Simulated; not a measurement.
# Cs2Sm2Zn2Te6, PBE: a self-consistent calculation at fixed positions

Program: an electronic-structure code (development build), plane waves with its own PAW datasets. The cell is a slab in vacuum. It was generated, and needn't be a real material.

## Input

Lengths are in Å, energies in eV and positions fractional. Keys for the starting density, mixing and convergence are left out.

```yaml
crystal:
  lattice:
    - [8.705279, 0.0, 0.0]
    - [1.152374, 12.725315, 0.0]
    - [0.0, 0.0, 13.17514]
  atoms:
    - { symbol: Cs, position: [0.514736, 0.749761, 0.020334] }
    - { symbol: Cs, position: [0.482709, 0.282222, 0.026364] }
    - { symbol: Sm, position: [0.023075, 0.00017, 0.030128] }
    - { symbol: Sm, position: [0.063266, 0.563678, 0.176832] }
    - { symbol: Zn, position: [0.128584, 0.863103, 0.249885] }
    - { symbol: Zn, position: [0.955325, 0.287365, 0.109515] }
    - { symbol: Te, position: [0.294786, 0.005949, 0.177854] }
    - { symbol: Te, position: [0.784677, 0.44091, 0.092301] }
    - { symbol: Te, position: [0.833546, 0.146238, 0.190997] }
    - { symbol: Te, position: [0.363417, 0.674369, 0.27289] }
    - { symbol: Te, position: [0.954761, 0.812509, 0.122054] }
    - { symbol: Te, position: [0.197929, 0.315565, 0.248655] }
kpoints:
  mp_grid: { grid: [2, 2, 1], shift: [0.0, 0.5, 0.0] }
magnetization:
  spin_polarized: false
scf:
  occupations: { method: fermi_dirac }
  lower_state_search: "off"
hamiltonian:
  pseudopotentials: { kind: paw }
  xc: pbe
basis:
  ecutwfc: 420
```

## Result

- Free energy: -76343.7025 eV per cell, -6361.9752 eV per atom (its zero depends on the PAW datasets)
- Energy extrapolated to zero smearing: -76342.7867 eV per cell
- Valence electrons: 170
- k-points at the start of the run: 2
- Spin: not polarised

Electrons near each atom are the smooth valence density's integral over a sphere (radii in Å: Cs 1.40, Sm 1.40, Zn 1.40, Te 1.40). The spheres may overlap, only waves up to 11 Å⁻¹ are summed, and the values aren't ionic charges.

| Atom | Electrons |
|---|---|
| Cs 1 | 6.67 |
| Cs 2 | 6.68 |
| Sm 3 | 13.75 |
| Sm 4 | 13.56 |
| Zn 5 | 11.17 |
| Zn 6 | 11.41 |
| Te 7 | 14.09 |
| Te 8 | 14.21 |
| Te 9 | 14.13 |
| Te 10 | 14.01 |
| Te 11 | 14.29 |
| Te 12 | 14.00 |

Long-wave Fourier components of the smooth valence density, as its integral over the cell times exp(-iG·r), in electrons:

| h k l | d, Å | Re | Im |
|---|---|---|---|
| 0 0 1 | 13.175 | 81.5 | -118 |
| 0 1 0 | 12.725 | 7.36 | -1.20 |
| 0 1 1 | 9.153 | 8.77 | -8.94 |
| 0 1 -1 | 9.153 | 7.23 | -5.12 |
| 1 0 0 | 8.670 | 47.0 | -20.9 |
| 1 1 0 | 7.486 | 29.1 | -16.9 |
| 1 0 1 | 7.242 | 2.15 | -23.2 |
| 1 0 -1 | 7.242 | 54.8 | 48.8 |
| 1 -1 0 | 6.882 | -6.73 | -3.82 |
| 0 0 2 | 6.588 | -32.0 | -75.3 |
| 1 1 1 | 6.509 | 4.95 | -28.9 |
| 1 1 -1 | 6.509 | 21.6 | 3.86 |
| 0 2 0 | 6.363 | -8.51 | 12.6 |
| 1 -1 1 | 6.100 | 5.65 | -0.91 |

This state isn't known to be the ground state.
